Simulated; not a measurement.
# NGeCa3, r2SCAN: a self-consistent calculation at fixed positions

Program: an electronic-structure code (development build), plane waves with its own PAW datasets. The cell is strained, with displaced atoms. It was generated, and needn't be a real material.

## Input

Lengths are in Å, energies in eV and positions fractional. Keys for the starting density, mixing and convergence are left out.

```yaml
crystal:
  lattice:
    - [4.74913, -0.003897, -0.002696]
    - [-0.003897, 4.745475, 0.002827]
    - [-0.002696, 0.002827, 4.766009]
  atoms:
    - { symbol: "N", position: [0.518446, 0.452707, 0.503045] }
    - { symbol: Ge, position: [0.967843, 0.005835, 0.016518] }
    - { symbol: Ca, position: [0.996528, 0.516006, 0.511944] }
    - { symbol: Ca, position: [0.493414, 0.020388, 0.535338] }
    - { symbol: Ca, position: [0.502811, 0.50881, 0.024712] }
kpoints:
  mp_grid: { grid: [4, 4, 4], shift: [0.0, 0.5, 0.0] }
magnetization:
  spin_polarized: false
scf:
  occupations: { method: fermi_dirac }
  lower_state_search: "off"
hamiltonian:
  pseudopotentials: { kind: paw }
  xc: r2scan
basis:
  ecutwfc: 500
```

## Result

- Free energy: -10156.6840 eV per cell, -2031.3368 eV per atom (its zero depends on the PAW datasets)
- Energy extrapolated to zero smearing: -10156.6339 eV per cell
- Valence electrons: 49
- k-points at the start of the run: 32
- Spin: not polarised

Electrons near each atom are the smooth valence density's integral over a sphere (radii in Å: N 1.02, Ge 1.40, Ca 1.40). The spheres may overlap, only waves up to 11 Å⁻¹ are summed, and the values aren't ionic charges.

| Atom | Electrons |
|---|---|
| N 1 | 4.88 |
| Ge 2 | 12.85 |
| Ca 3 | 8.56 |
| Ca 4 | 8.72 |
| Ca 5 | 8.57 |

Long-wave Fourier components of the smooth valence density, as its integral over the cell times exp(-iG·r), in electrons:

| h k l | d, Å | Re | Im |
|---|---|---|---|
| 0 0 1 | 4.766 | -0.15 | -0.10 |
| 1 0 0 | 4.749 | -0.40 | 2.95 |
| 0 1 0 | 4.745 | 0.03 | -1.60 |
| 1 0 -1 | 3.366 | 7.58 | 2.89 |
| 0 1 1 | 3.365 | 8.32 | 1.97 |
| 1 0 1 | 3.362 | 8.11 | 0.76 |
| 0 1 -1 | 3.361 | 7.98 | 0.58 |
| 1 -1 0 | 3.360 | 7.67 | -0.71 |
| 1 1 0 | 3.354 | 7.96 | 2.98 |
| 1 -1 -1 | 2.748 | 20.6 | 8.35 |
| 1 -1 1 | 2.744 | 21.6 | 1.96 |
| 1 1 1 | 2.743 | 21.0 | -3.52 |
| 1 1 -1 | 2.743 | 21.1 | 2.88 |
| 0 0 2 | 2.383 | 23.7 | -5.79 |

This state isn't known to be the ground state.
